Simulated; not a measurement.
# LuZn3, r2SCAN: a self-consistent calculation at fixed positions

Program: an electronic-structure code (development build), plane waves with its own PAW datasets. The cell is a known structure type with other elements put in, then strained and with its atoms displaced. It was generated, and needn't be a real material.

## Input

Lengths are in Å, energies in eV and positions fractional. Keys for the starting density, mixing and convergence are left out.

```yaml
crystal:
  lattice:
    - [3.883353, 0.007074, 0.01638]
    - [0.007074, 3.877932, -0.017747]
    - [0.01638, -0.017747, 3.886844]
  atoms:
    - { symbol: Lu, position: [0.008049, 0.987172, 0.011281] }
    - { symbol: Zn, position: [0.001855, 0.520668, 0.497552] }
    - { symbol: Zn, position: [0.504394, 0.995516, 0.490678] }
    - { symbol: Zn, position: [0.513605, 0.500926, 0.003076] }
kpoints:
  mp_grid: { grid: [5, 5, 5], shift: [0.0, 0.5, 0.5] }
magnetization:
  spin_polarized: false
scf:
  occupations: { method: methfessel_paxton, width: 0.1229 }
  lower_state_search: "off"
hamiltonian:
  pseudopotentials: { kind: paw }
  xc: r2scan
basis:
  ecutwfc: 500
```

## Result

- Free energy: -24720.7378 eV per cell, -6180.1845 eV per atom (its zero depends on the PAW datasets)
- Energy extrapolated to zero smearing: -24720.7389 eV per cell
- Valence electrons: 61
- k-points at the start of the run: 63
- Spin: not polarised

Electrons near each atom are the smooth valence density's integral over a sphere (radii in Å: Lu 1.40, Zn 1.40). The spheres may overlap, only waves up to 11 Å⁻¹ are summed, and the values aren't ionic charges.

| Atom | Electrons |
|---|---|
| Lu 1 | 23.28 |
| Zn 2 | 11.65 |
| Zn 3 | 11.64 |
| Zn 4 | 11.63 |

Long-wave Fourier components of the smooth valence density, as its integral over the cell times exp(-iG·r), in electrons:

| h k l | d, Å | Re | Im |
|---|---|---|---|
| 0 0 1 | 3.887 | 10.1 | -2.29 |
| 1 0 0 | 3.883 | 10.1 | -0.02 |
| 0 1 0 | 3.878 | 10.1 | 3.16 |
| 1 0 1 | 2.759 | 8.16 | -0.91 |
| 0 1 -1 | 2.758 | 7.98 | 1.43 |
| 1 1 0 | 2.749 | 8.25 | 0.89 |
| 1 -1 0 | 2.739 | 8.10 | -3.27 |
| 1 0 -1 | 2.736 | 8.17 | 0.39 |
| 0 1 1 | 2.733 | 8.18 | -1.26 |
| 1 -1 1 | 2.252 | 34.5 | -2.53 |
| 1 1 -1 | 2.245 | 34.6 | -0.61 |
| 1 1 1 | 2.244 | 34.7 | -1.81 |
| 1 -1 -1 | 2.226 | 34.4 | -1.33 |
| 0 0 2 | 1.943 | 30.6 | -1.05 |

This state isn't known to be the ground state.
